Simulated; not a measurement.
# Rh3Cr3As2, a composed functional: a self-consistent calculation at fixed positions

Program: an electronic-structure code (development build), plane waves with its own PAW datasets. The cell is a crystal's, with a point defect. It was generated, and needn't be a real material.

## Input

Lengths are in Å, energies in eV and positions fractional. Keys for the starting density, mixing and convergence are left out.

```yaml
crystal:
  lattice:
    - [6.469913, 0.039028, 0.033894]
    - [-3.201157, 5.377908, -0.027642]
    - [0.019739, -0.007192, 3.691662]
  atoms:
    - { symbol: Rh, position: [0.232298, 0.945969, 0.090102] }
    - { symbol: Rh, position: [0.768333, 0.748742, 0.976768] }
    - { symbol: Rh, position: [0.980364, 0.270954, 0.963951] }
    - { symbol: Cr, position: [0.633598, 0.042232, 0.583542] }
    - { symbol: Cr, position: [0.371331, 0.348338, 0.468764] }
    - { symbol: Cr, position: [0.012011, 0.627833, 0.432282] }
    - { symbol: As, position: [0.986983, 0.009407, 0.572312] }
    - { symbol: As, position: [0.371681, 0.691918, 0.980085] }
kpoints:
  mp_grid: { grid: [3, 4, 5], shift: [0.0, 0.5, 0.0] }
magnetization:
  spin_polarized: false
scf:
  occupations: { method: gaussian, width: 0.0196 }
  lower_state_search: "off"
hamiltonian:
  pseudopotentials: { kind: paw }
  xc:
    exchange: { pbe: { weight: 1.0, kappa: 0.676, mu: 0.1782 } }
    correlation: pbe
basis:
  ecutwfc: 420
```

## Result

- Free energy: -38862.4203 eV per cell, -4857.8025 eV per atom (its zero depends on the PAW datasets)
- Energy extrapolated to zero smearing: -38862.4187 eV per cell
- Valence electrons: 123
- k-points at the start of the run: 30
- Spin: not polarised

Electrons near each atom are the smooth valence density's integral over a sphere (radii in Å: Rh 1.40, Cr 1.40, As 1.40). The spheres may overlap, only waves up to 11 Å⁻¹ are summed, and the values aren't ionic charges.

| Atom | Electrons |
|---|---|
| Rh 1 | 16.73 |
| Rh 2 | 16.62 |
| Rh 3 | 16.51 |
| Cr 4 | 13.30 |
| Cr 5 | 13.11 |
| Cr 6 | 13.52 |
| As 7 | 15.27 |
| As 8 | 14.57 |

Long-wave Fourier components of the smooth valence density, as its integral over the cell times exp(-iG·r), in electrons:

| h k l | d, Å | Re | Im |
|---|---|---|---|
| 1 0 0 | 5.579 | 17.5 | -7.16 |
| 1 -1 0 | 5.519 | 7.58 | 8.46 |
| 0 1 0 | 5.397 | 16.3 | 11.9 |
| 0 0 1 | 3.692 | 6.81 | 3.24 |
| 2 -1 0 | 3.235 | -6.49 | 0.24 |
| 1 1 0 | 3.161 | 1.23 | 1.79 |
| 1 -2 0 | 3.128 | -10.4 | -0.51 |
| 1 0 1 | 3.089 | -12.5 | -4.03 |
| 1 -1 1 | 3.084 | -18.6 | 13.8 |
| 1 0 -1 | 3.069 | 12.3 | -3.53 |
| 1 -1 -1 | 3.053 | 11.8 | 7.09 |
| 0 1 -1 | 3.053 | -6.58 | 10.2 |
| 0 1 1 | 3.041 | 2.25 | 23.2 |
| 2 0 0 | 2.790 | 6.44 | 12.3 |

This state isn't known to be the ground state.
